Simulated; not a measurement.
# Sc2Te2, PBE: a self-consistent calculation at fixed positions

Program: an electronic-structure code (development build), plane waves with its own PAW datasets. The cell is strained, with displaced atoms. It was generated, and needn't be a real material.

## Input

Lengths are in Å, energies in eV and positions fractional. Keys for the starting density, mixing and convergence are left out.

```yaml
crystal:
  lattice:
    - [4.23151, 0.02807, -0.029794]
    - [-2.091446, 3.634942, 0.031438]
    - [-0.048681, 0.031207, 6.950015]
  atoms:
    - { symbol: Sc, position: [0.001688, 0.917894, 0.019004] }
    - { symbol: Sc, position: [0.934023, 0.007115, 0.496821] }
    - { symbol: Te, position: [0.330147, 0.636005, 0.254682] }
    - { symbol: Te, position: [0.640107, 0.291688, 0.732207] }
kpoints:
  mp_grid: { grid: [5, 5, 3], shift: [0.0, 0.5, 0.0] }
magnetization:
  spin_polarized: false
scf:
  occupations: { method: fermi_dirac, width: 0.0473 }
  lower_state_search: "off"
hamiltonian:
  pseudopotentials: { kind: paw }
  xc: pbe
basis:
  ecutwfc: 420
```

## Result

- Free energy: -18235.6315 eV per cell, -4558.9079 eV per atom (its zero depends on the PAW datasets)
- Energy extrapolated to zero smearing: -18235.6178 eV per cell
- Valence electrons: 54
- k-points at the start of the run: 38
- Spin: not polarised

Electrons near each atom are the smooth valence density's integral over a sphere (radii in Å: Sc 1.40, Te 1.40). The spheres may overlap, only waves up to 11 Å⁻¹ are summed, and the values aren't ionic charges.

| Atom | Electrons |
|---|---|
| Sc 1 | 9.48 |
| Sc 2 | 9.59 |
| Te 3 | 14.29 |
| Te 4 | 14.24 |

Long-wave Fourier components of the smooth valence density, as its integral over the cell times exp(-iG·r), in electrons:

| h k l | d, Å | Re | Im |
|---|---|---|---|
| 0 0 1 | 6.949 | -2.09 | -1.43 |
| 1 0 0 | 3.682 | 1.77 | 1.75 |
| 0 1 0 | 3.649 | 3.67 | 0.98 |
| 1 -1 0 | 3.639 | 2.77 | 0.95 |
| 0 0 2 | 3.475 | -7.15 | -3.16 |
| 1 0 -1 | 3.264 | 17.9 | -0.96 |
| 1 -1 -1 | 3.246 | -16.7 | -2.60 |
| 1 0 1 | 3.243 | -15.1 | -5.89 |
| 0 1 1 | 3.243 | 17.2 | 7.63 |
| 0 1 -1 | 3.218 | -18.0 | 1.34 |
| 1 -1 1 | 3.202 | 17.5 | -8.87 |
| 1 0 -2 | 2.537 | 17.2 | 3.31 |
| 1 -1 -2 | 2.534 | 19.1 | -1.41 |
| 0 1 2 | 2.528 | 15.7 | 3.03 |

This state isn't known to be the ground state.
